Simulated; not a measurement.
# TbS2Rb, RPBE with spin-orbit coupling: a self-consistent calculation at fixed positions

Program: an electronic-structure code (development build), plane waves with its own PAW datasets. The cell is strained, with displaced atoms. It was generated, and needn't be a real material.

## Input

Lengths are in Å, energies in eV and positions fractional. Keys for the starting density, mixing and convergence are left out.

```yaml
crystal:
  lattice:
    - [2.033979, 3.521907, -0.029752]
    - [-2.017216, 3.512228, 0.023833]
    - [-2.122943, 1.161128, 7.51948]
  atoms:
    - { symbol: Tb, position: [0.544933, 0.969541, 0.514133], spin: 6, spin_axis: [-0.26875, 0.14699, 0.95193] }
    - { symbol: S, position: [0.206832, 0.51035, 0.720737] }
    - { symbol: S, position: [0.825726, 0.466056, 0.335331] }
    - { symbol: Rb, position: [0.952188, 0.088218, 0.029936] }
kpoints:
  mp_grid: { grid: [5, 5, 3], shift: [0.0, 0.5, 0.0] }
magnetization:
  noncollinear: true
  spin_orbit: true
scf:
  occupations: { method: fermi_dirac, width: 0.1007 }
hamiltonian:
  pseudopotentials: { kind: paw_fr }
  xc: rpbe
basis:
  ecutwfc: 420
```

## Result

- Free energy: -15058.3979 eV per cell, -3764.5995 eV per atom (its zero depends on the PAW datasets)
- Energy extrapolated to zero smearing: -15058.3340 eV per cell
- Valence electrons: 40
- k-points at the start of the run: 75
- Spin: spinor wavefunctions
- Total spin moment of the cell: about (4.2, 2.3, 3.6) μB

Electrons near each atom are the smooth valence density's integral over a sphere (radii in Å: Tb 1.40, S 1.32, Rb 1.40). The spheres may overlap, only waves up to 11 Å⁻¹ are summed, and the values aren't ionic charges. The spin moments are the program's own, under a smooth weight round each atom that overlaps its neighbours', so an atom can show some of a neighbour's spin and they needn't add up to the total.

| Atom | Electrons | Spin moment (x, y, z), μB |
|---|---|---|
| Tb 1 | 16.76 | 3.93, 2.17, 3.36 |
| S 2 | 5.41 | 0.03, 0.01, 0.02 |
| S 3 | 5.48 | 0.03, 0.01, 0.01 |
| Rb 4 | 7.51 | 0.00, 0.00, 0.00 |

Long-wave Fourier components of the smooth valence density, as its integral over the cell times exp(-iG·r), in electrons:

| h k l | d, Å | Re | Im |
|---|---|---|---|
| 0 0 1 | 7.492 | -13.2 | 0.79 |
| 0 0 2 | 3.746 | 12.8 | -2.36 |
| 1 1 0 | 3.476 | -9.47 | -0.05 |
| 0 1 1 | 3.473 | -7.49 | -4.81 |
| 1 0 0 | 3.462 | -4.96 | 4.77 |
| 1 0 -1 | 3.380 | 10.0 | -0.64 |
| 1 1 1 | 3.355 | 11.3 | -3.19 |
| 0 1 0 | 3.323 | 9.88 | -0.58 |
| 0 1 2 | 3.002 | 18.4 | -4.48 |
| 1 1 -1 | 2.983 | 21.0 | 0.50 |
| 1 0 1 | 2.950 | 18.4 | -4.72 |
| 1 0 -2 | 2.803 | -6.34 | 3.96 |
| 1 1 2 | 2.768 | -3.91 | -0.73 |
| 0 1 -1 | 2.734 | -4.75 | -3.77 |

This state isn't known to be the ground state. An open f shell has many self-consistent states, and a run often ends in a higher one.
